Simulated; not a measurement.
# H6Li2Eu2, r2SCAN: a self-consistent calculation at fixed positions

Program: an electronic-structure code (development build), plane waves with its own PAW datasets. The cell is strained, with displaced atoms. It was generated, and needn't be a real material.

## Input

Lengths are in Å, energies in eV and positions fractional. Keys for the starting density, mixing and convergence are left out.

```yaml
crystal:
  lattice:
    - [3.912386, -0.189757, -3.675032]
    - [-0.094507, 3.728451, 0.095249]
    - [3.774559, 0.000742, 3.537205]
  atoms:
    - { symbol: H, position: [0.250011, 0.974299, 0.262239] }
    - { symbol: H, position: [0.724885, 0.998045, 0.72862] }
    - { symbol: H, position: [0.996127, 0.535668, 0.995711] }
    - { symbol: H, position: [0.509685, 0.46993, 0.493384] }
    - { symbol: H, position: [0.249716, 0.009735, 0.736828] }
    - { symbol: H, position: [0.750174, 0.957924, 0.259232] }
    - { symbol: Li, position: [0.028193, 0.989999, 0.972684] }
    - { symbol: Li, position: [0.500479, 0.003443, 0.500245] }
    - { symbol: Eu, position: [0.99756, 0.491338, 0.486379] }
    - { symbol: Eu, position: [0.481921, 0.511479, 0.981916] }
kpoints:
  mp_grid: { grid: [4, 5, 4], shift: [0.0, 0.0, 0.0] }
magnetization:
  spin_polarized: false
scf:
  occupations: { method: fermi_dirac }
  lower_state_search: standard
hamiltonian:
  pseudopotentials: { kind: paw }
  xc: r2scan
basis:
  ecutwfc: 500
```

## Result

- Free energy: -18056.7253 eV per cell, -1805.6725 eV per atom (its zero depends on the PAW datasets)
- Energy extrapolated to zero smearing: -18056.5703 eV per cell
- Valence electrons: 46
- k-points at the start of the run: 42
- Spin: not polarised

Electrons near each atom are the smooth valence density's integral over a sphere (radii in Å: H 0.66, Li 1.40, Eu 1.40). The spheres may overlap, only waves up to 11 Å⁻¹ are summed, and the values aren't ionic charges.

| Atom | Electrons |
|---|---|
| H 1 | 0.66 |
| H 2 | 0.66 |
| H 3 | 0.66 |
| H 4 | 0.66 |
| H 5 | 0.68 |
| H 6 | 0.65 |
| Li 7 | 3.21 |
| Li 8 | 3.36 |
| Eu 9 | 14.76 |
| Eu 10 | 14.76 |

Long-wave Fourier components of the smooth valence density, as its integral over the cell times exp(-iG·r), in electrons:

| h k l | d, Å | Re | Im |
|---|---|---|---|
| 1 0 0 | 5.347 | -0.11 | -1.69 |
| 0 0 1 | 5.162 | -0.42 | 0.78 |
| 1 0 1 | 3.838 | -16.8 | -4.00 |
| 0 1 0 | 3.721 | -16.8 | 0.66 |
| 1 0 -1 | 3.601 | -16.5 | 0.08 |
| 1 -1 0 | 3.162 | -0.22 | 1.36 |
| 0 1 1 | 3.024 | -0.03 | 1.79 |
| 0 1 -1 | 3.014 | -0.49 | 1.61 |
| 1 1 0 | 2.957 | -0.24 | -0.18 |
| 1 -1 1 | 2.739 | 19.6 | 2.75 |
| 2 0 0 | 2.673 | 19.2 | 1.32 |
| 1 -1 -1 | 2.656 | 19.2 | -0.96 |
| 1 1 1 | 2.609 | 18.9 | 2.55 |
| 0 0 2 | 2.581 | 18.5 | 3.89 |

This state isn't known to be the ground state.
